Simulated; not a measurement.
# C4O4, r2SCAN: a self-consistent calculation at fixed positions

Program: an electronic-structure code (development build), plane waves with its own PAW datasets. The cell is strained, with displaced atoms. It was generated, and needn't be a real material.

## Input

Lengths are in Å, energies in eV and positions fractional. Keys for the starting density, mixing and convergence are left out.

```yaml
crystal:
  lattice:
    - [5.77491088, 0.0471431, 0.02490174]
    - [0.0471431, 5.68224653, -0.01128984]
    - [0.02490174, -0.01128984, 5.73081263]
  atoms:
    - { symbol: C, position: [0.93645405, 0.93614027, 0.94078107] }
    - { symbol: C, position: [0.562513, 0.02801246, 0.46497642] }
    - { symbol: C, position: [0.4560475, 0.52250714, 0.04184808] }
    - { symbol: C, position: [0.03623056, 0.45882028, 0.52176568] }
    - { symbol: O, position: [0.05524485, 0.0660012, 0.07907048] }
    - { symbol: O, position: [0.42303926, 0.94705952, 0.56244024] }
    - { symbol: O, position: [0.56212591, 0.44148822, 0.93984957] }
    - { symbol: O, position: [0.92135554, 0.57712357, 0.44022478] }
kpoints:
  mp_grid: { grid: [3, 3, 3], shift: [0.0, 0.0, 0.0] }
magnetization:
  spin_polarized: false
scf:
  occupations: { method: tetrahedron }
  lower_state_search: "off"
hamiltonian:
  pseudopotentials: { kind: paw }
  xc: r2scan
basis:
  ecutwfc: 500
```

## Result

- Free energy: -3269.0441 eV per cell, -408.6305 eV per atom (its zero depends on the PAW datasets)
- Valence electrons: 40
- k-points at the start of the run: 14
- Spin: not polarised

Electrons near each atom are the smooth valence density's integral over a sphere (radii in Å: C 1.06, O 0.95). The spheres may overlap, only waves up to 11 Å⁻¹ are summed, and the values aren't ionic charges.

| Atom | Electrons |
|---|---|
| C 1 | 3.92 |
| C 2 | 5.00 |
| C 3 | 5.83 |
| C 4 | 5.21 |
| O 5 | 5.72 |
| O 6 | 6.10 |
| O 7 | 6.40 |
| O 8 | 6.18 |

Long-wave Fourier components of the smooth valence density, as its integral over the cell times exp(-iG·r), in electrons:

| h k l | d, Å | Re | Im |
|---|---|---|---|
| 1 0 0 | 5.774 | 0.09 | 1.08 |
| 0 0 1 | 5.731 | -0.55 | -0.52 |
| 0 1 0 | 5.682 | 0.00 | 0.45 |
| 1 0 1 | 4.085 | -0.72 | -4.59 |
| 1 1 0 | 4.084 | -0.22 | -3.40 |
| 1 0 -1 | 4.050 | -0.65 | 4.58 |
| 0 1 -1 | 4.043 | -0.64 | -4.59 |
| 0 1 1 | 4.027 | -1.31 | -4.21 |
| 1 -1 0 | 4.017 | 1.05 | -4.69 |
| 1 1 1 | 3.331 | 22.2 | 1.35 |
| 1 1 -1 | 3.321 | 22.9 | 0.43 |
| 1 -1 1 | 3.303 | 22.7 | -0.35 |
| 1 -1 -1 | 3.276 | 21.6 | 1.97 |
| 2 0 0 | 2.887 | 17.2 | 1.51 |

This state isn't known to be the ground state.
